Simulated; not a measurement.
# TbIrO6Ba2, r2SCAN +U: a self-consistent calculation at fixed positions

Program: an electronic-structure code (development build), plane waves with its own PAW datasets. The cell matches entry 1529057 of the Crystallography Open Database, at 1.046 times its volume per atom.

## Input

Lengths are in Å, energies in eV and positions fractional. Keys for the starting density, mixing and convergence are left out.

```yaml
crystal:
  lattice:
    - [0.0, 4.255844, 4.255844]
    - [4.255844, 0.0, 4.255844]
    - [4.255844, 4.255844, 0.0]
  atoms:
    - { symbol: Tb, position: [0.5, 0.5, 0.5] }
    - { symbol: Ir, position: [0.0, 0.0, 0.0] }
    - { symbol: O, position: [0.765, 0.235, 0.235] }
    - { symbol: O, position: [0.235, 0.765, 0.235] }
    - { symbol: O, position: [0.235, 0.765, 0.765] }
    - { symbol: O, position: [0.765, 0.235, 0.765] }
    - { symbol: O, position: [0.235, 0.235, 0.765] }
    - { symbol: O, position: [0.765, 0.765, 0.235] }
    - { symbol: Ba, position: [0.25, 0.25, 0.25] }
    - { symbol: Ba, position: [0.75, 0.75, 0.75] }
kpoints:
  mp_grid: { grid: [4, 4, 4], shift: [0.0, 0.0, 0.0] }
magnetization:
  spin_polarized: true
scf:
  occupations: { method: cold, width: 0.0511 }
hamiltonian:
  pseudopotentials: { kind: paw }
  xc: r2scan
  hubbard:
    projectors: all-electron-ortho-atomic
    sites:
      - { species: Ir, l: d, u_eff: 3.3 }
      - { species: Tb, l: f, u_eff: 4.02 }
    double_counting: amf
basis:
  ecutwfc: 500
```

## Result

- Free energy: -37260.9158 eV per cell, -3726.0916 eV per atom (its zero depends on the PAW datasets)
- Energy extrapolated to zero smearing: -37260.9158 eV per cell
- Valence electrons: 92
- k-points at the start of the run: 36 (the crystal's symmetry wasn't imposed)
- Spin: collinear
- Total spin moment of the cell: about 2.0 μB

Electrons near each atom are the smooth valence density's integral over a sphere (radii in Å: Tb 1.40, Ir 1.40, O 0.95, Ba 1.40). The spheres may overlap, only waves up to 11 Å⁻¹ are summed, and the values aren't ionic charges. The spin moments are the program's own, from other spheres that don't overlap.

| Atom | Electrons | Spin moment, μB |
|---|---|---|
| Tb 1 | 16.91 | 0.00 |
| Ir 2 | 16.30 | 0.84 |
| O 3 | 5.70 | 0.12 |
| O 4 | 5.70 | 0.12 |
| O 5 | 5.70 | 0.12 |
| O 6 | 5.70 | 0.12 |
| O 7 | 5.70 | 0.12 |
| O 8 | 5.70 | 0.12 |
| Ba 9 | 7.33 | 0.01 |
| Ba 10 | 7.33 | 0.01 |

Long-wave Fourier components of the smooth valence density, as its integral over the cell times exp(-iG·r), in electrons:

| h k l | d, Å | Re | Im |
|---|---|---|---|
| 0 0 1 | 4.914 | 1.33 | 0.00 |
| 0 1 0 | 4.914 | 1.33 | 0.00 |
| 1 0 0 | 4.914 | 1.33 | 0.00 |
| 1 1 1 | 4.914 | 1.31 | 0.00 |
| 0 1 1 | 4.256 | 26.4 | 0.00 |
| 1 0 1 | 4.256 | 26.4 | 0.00 |
| 1 1 0 | 4.256 | 26.4 | 0.00 |
| 0 1 -1 | 3.009 | 19.3 | 0.00 |
| 1 0 -1 | 3.009 | 19.3 | 0.00 |
| 1 1 2 | 3.009 | 19.2 | 0.00 |
| 1 2 1 | 3.009 | 19.2 | 0.00 |
| 1 -1 0 | 3.009 | 19.3 | 0.00 |
| 2 1 1 | 3.009 | 19.2 | 0.00 |
| 0 1 2 | 2.566 | -2.64 | 0.00 |

This state isn't known to be the ground state. An open f shell has many self-consistent states, and a run often ends in a higher one.
